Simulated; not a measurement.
# LuNi3, a composed functional: a self-consistent calculation at fixed positions

Program: an electronic-structure code (development build), plane waves with its own PAW datasets. The cell is a known structure type with other elements put in, at an estimated volume. It was generated, and needn't be a real material.

## Input

Lengths are in Å, energies in eV and positions fractional. Keys for the starting density, mixing and convergence are left out.

```yaml
crystal:
  lattice:
    - [0.0, 3.80413, 0.0]
    - [3.80413, 0.0, 0.0]
    - [1.902065, 1.902065, -3.893454]
  atoms:
    - { symbol: Lu, position: [0.0, 0.0, 0.0] }
    - { symbol: Ni, position: [0.5, 0.5, 0.0] }
    - { symbol: Ni, position: [0.75, 0.25, 0.5] }
    - { symbol: Ni, position: [0.25, 0.75, 0.5] }
kpoints:
  mp_grid: { grid: [5, 5, 5], shift: [0.0, 0.0, 0.0] }
magnetization:
  spin_polarized: false
scf:
  occupations: { method: gaussian, width: 0.0242 }
  lower_state_search: "off"
hamiltonian:
  pseudopotentials: { kind: paw }
  xc: { exchange: r2scan, correlation: pbe }
basis:
  ecutwfc: 500
```

## Result

- Free energy: -32275.8922 eV per cell, -8068.9730 eV per atom (its zero depends on the PAW datasets)
- Energy extrapolated to zero smearing: -32275.8909 eV per cell
- Valence electrons: 79
- k-points at the start of the run: 18
- Spin: not polarised

Electrons near each atom are the smooth valence density's integral over a sphere (radii in Å: Lu 1.40, Ni 1.38). The spheres may overlap, only waves up to 11 Å⁻¹ are summed, and the values aren't ionic charges.

| Atom | Electrons |
|---|---|
| Lu 1 | 23.27 |
| Ni 2 | 17.74 |
| Ni 3 | 17.73 |
| Ni 4 | 17.73 |

Long-wave Fourier components of the smooth valence density, as its integral over the cell times exp(-iG·r), in electrons:

| h k l | d, Å | Re | Im |
|---|---|---|---|
| 0 0 1 | 3.893 | 4.43 | 0.00 |
| 0 1 0 | 3.418 | 4.02 | 0.00 |
| 0 1 1 | 3.418 | 4.02 | 0.00 |
| 1 0 0 | 3.418 | 4.02 | 0.00 |
| 1 0 1 | 3.418 | 4.02 | 0.00 |
| 1 1 1 | 2.690 | 3.22 | 0.00 |
| 1 -1 0 | 2.690 | 3.22 | 0.00 |
| 1 1 0 | 2.213 | 47.8 | 0.00 |
| 1 1 2 | 2.213 | 47.8 | 0.00 |
| 1 -1 1 | 2.213 | 47.8 | 0.00 |
| 1 -1 -1 | 2.213 | 47.8 | 0.00 |
| 0 1 2 | 2.144 | 2.35 | 0.00 |
| 0 1 -1 | 2.144 | 2.35 | 0.00 |
| 1 0 2 | 2.144 | 2.35 | 0.00 |

This state isn't known to be the ground state.
